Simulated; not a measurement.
# Ba2S6Ta2, PBE: a self-consistent calculation at fixed positions

Program: an electronic-structure code (development build), plane waves with its own PAW datasets. The cell is a slab in vacuum. It was generated, and needn't be a real material.

## Input

Lengths are in Å, energies in eV and positions fractional. Keys for the starting density, mixing and convergence are left out.

```yaml
crystal:
  lattice:
    - [6.79265, 0.0, 0.0]
    - [-0.004848, -5.513903, 0.0]
    - [0.0, 0.0, 22.8562461]
  atoms:
    - { symbol: Ba, position: [0.5634, 0.730509, 0.4349319] }
    - { symbol: Ba, position: [0.053432, 0.29147, 0.51805945] }
    - { symbol: S, position: [0.29079, 0.253938, 0.39288654] }
    - { symbol: S, position: [0.055833, 0.756203, 0.42287007] }
    - { symbol: S, position: [0.80296, 0.295737, 0.3861563] }
    - { symbol: S, position: [0.317989, 0.777114, 0.55900673] }
    - { symbol: S, position: [0.571064, 0.229946, 0.51447944] }
    - { symbol: S, position: [0.805424, 0.782067, 0.56908587] }
    - { symbol: Ta, position: [0.565275, 0.01, 0.6138437] }
    - { symbol: Ta, position: [0.576579, 0.543534, 0.61052384] }
kpoints:
  mp_grid: { grid: [3, 3, 1], shift: [0.0, 0.5, 0.0] }
magnetization:
  spin_polarized: false
scf:
  occupations: { method: fermi_dirac }
hamiltonian:
  pseudopotentials: { kind: paw }
  xc: pbe
basis:
  ecutwfc: 420
efield:
  axis: 3
  dipole_correction: true
  amplitude: -0.233
```

## Result

- Free energy: -37177.2851 eV per cell, -3717.7285 eV per atom (its zero depends on the PAW datasets)
- Energy extrapolated to zero smearing: -37177.0613 eV per cell
- Valence electrons: 82
- k-points at the start of the run: 5
- Spin: not polarised

Electrons near each atom are the smooth valence density's integral over a sphere (radii in Å: Ba 1.40, S 1.32, Ta 1.40). The spheres may overlap, only waves up to 11 Å⁻¹ are summed, and the values aren't ionic charges.

| Atom | Electrons |
|---|---|
| Ba 1 | 7.32 |
| Ba 2 | 7.31 |
| S 3 | 4.90 |
| S 4 | 4.95 |
| S 5 | 4.92 |
| S 6 | 5.37 |
| S 7 | 5.24 |
| S 8 | 5.61 |
| Ta 9 | 11.29 |
| Ta 10 | 11.28 |

Long-wave Fourier components of the smooth valence density, as its integral over the cell times exp(-iG·r), in electrons:

| h k l | d, Å | Re | Im |
|---|---|---|---|
| 0 0 1 | 22.856 | -69.2 | 8.65 |
| 0 0 2 | 11.428 | 37.6 | -12.9 |
| 0 0 3 | 7.619 | -2.90 | 11.3 |
| 1 0 0 | 6.793 | -19.6 | 10.5 |
| 1 0 1 | 6.511 | 8.81 | -20.2 |
| 1 0 -1 | 6.511 | 20.8 | 4.51 |
| 1 0 2 | 5.839 | 5.56 | 19.2 |
| 1 0 -2 | 5.839 | -12.0 | -16.2 |
| 0 0 4 | 5.714 | -20.3 | -5.94 |
| 0 1 0 | 5.514 | -1.25 | 2.35 |
| 0 1 1 | 5.360 | -3.78 | -0.15 |
| 0 1 -1 | 5.360 | 6.05 | -4.30 |
| 1 0 3 | 5.070 | -15.8 | -8.50 |
| 1 0 -3 | 5.070 | -1.55 | 18.4 |

This state isn't known to be the ground state.
